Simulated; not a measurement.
# Y3O7Cl2BaFe2, a composed functional: a self-consistent calculation at fixed positions

Program: an electronic-structure code (development build), plane waves with its own PAW datasets. The cell is a stack of two films. It was generated, and needn't be a real material.

## Input

Lengths are in Å, energies in eV and positions fractional. Keys for the starting density, mixing and convergence are left out.

```yaml
crystal:
  lattice:
    - [3.872578, -0.014899, 0.003212]
    - [-0.026994, 7.049989, -0.005459]
    - [0.006657, -0.006245, 7.970256]
  atoms:
    - { symbol: "Y", position: [0.410684, 0.451712, 0.117188] }
    - { symbol: "Y", position: [0.933186, 0.100767, 0.340027] }
    - { symbol: O, position: [0.899709, 0.259368, 0.115361] }
    - { symbol: O, position: [0.422788, 0.276556, 0.338309] }
    - { symbol: Cl, position: [0.418919, 0.905389, 0.119143] }
    - { symbol: Cl, position: [0.909973, 0.623915, 0.328683] }
    - { symbol: "Y", position: [0.748005, 0.64074, 0.841343] }
    - { symbol: Ba, position: [0.751876, 0.142335, 0.843794] }
    - { symbol: Fe, position: [0.241711, 0.398836, 0.590391], spin: 4.0 }
    - { symbol: Fe, position: [0.235441, 0.87603, 0.585], spin: 4.0 }
    - { symbol: O, position: [0.256547, 0.148258, 0.581146] }
    - { symbol: O, position: [0.732632, 0.47129, 0.588592] }
    - { symbol: O, position: [0.7558, 0.824573, 0.57712] }
    - { symbol: O, position: [0.249092, 0.461489, 0.837689] }
    - { symbol: O, position: [0.240891, 0.828184, 0.841288] }
kpoints:
  mp_grid: { grid: [5, 3, 3], shift: [0.0, 0.0, 0.0] }
magnetization:
  spin_polarized: true
scf:
  occupations: { method: fermi_dirac }
hamiltonian:
  pseudopotentials: { kind: paw }
  xc:
    exchange: { pbe: { weight: 1.0, kappa: 1.282, mu: 0.1941 } }
    correlation: pbesol
basis:
  ecutwfc: 420
```

## Result

- Free energy: -32576.4366 eV per cell, -2171.7624 eV per atom (its zero depends on the PAW datasets)
- Energy extrapolated to zero smearing: -32576.3778 eV per cell
- Valence electrons: 131
- k-points at the start of the run: 23
- Spin: collinear
- Total spin moment of the cell: about 0.3 μB

Electrons near each atom are the smooth valence density's integral over a sphere (radii in Å: Y 1.40, O 0.95, Cl 1.28, Ba 1.40, Fe 1.40). The spheres may overlap, only waves up to 11 Å⁻¹ are summed, and the values aren't ionic charges. The spin moments are the program's own, from other spheres that don't overlap.

| Atom | Electrons | Spin moment, μB |
|---|---|---|
| Y 1 | 9.04 | 0.01 |
| Y 2 | 9.01 | 0.00 |
| O 3 | 5.74 | 0.00 |
| O 4 | 5.71 | 0.05 |
| Cl 5 | 6.29 | -0.02 |
| Cl 6 | 6.26 | 0.00 |
| Y 7 | 9.02 | 0.01 |
| Ba 8 | 7.48 | 0.00 |
| Fe 9 | 16.12 | 3.12 |
| Fe 10 | 15.92 | -2.97 |
| O 11 | 5.77 | 0.04 |
| O 12 | 5.64 | 0.24 |
| O 13 | 5.65 | -0.20 |
| O 14 | 5.73 | 0.08 |
| O 15 | 5.65 | -0.16 |

Long-wave Fourier components of the smooth valence density, as its integral over the cell times exp(-iG·r), in electrons:

| h k l | d, Å | Re | Im |
|---|---|---|---|
| 0 0 1 | 7.970 | -19.9 | 15.8 |
| 0 1 0 | 7.050 | -6.70 | -6.11 |
| 0 1 -1 | 5.285 | 7.52 | 4.54 |
| 0 1 1 | 5.277 | -17.7 | -1.97 |
| 0 0 2 | 3.985 | 3.65 | -17.7 |
| 1 0 0 | 3.873 | 1.48 | -18.7 |
| 0 2 0 | 3.525 | 2.43 | 20.6 |
| 1 0 1 | 3.485 | 3.45 | 14.0 |
| 1 0 -1 | 3.481 | -17.0 | 13.9 |
| 0 1 -2 | 3.471 | 5.04 | -1.22 |
| 0 1 2 | 3.467 | -0.74 | 2.47 |
| 1 -1 0 | 3.405 | 8.68 | -1.02 |
| 1 1 0 | 3.383 | 1.73 | -1.09 |
| 0 2 -1 | 3.226 | 10.4 | -16.3 |

This state isn't known to be the ground state.
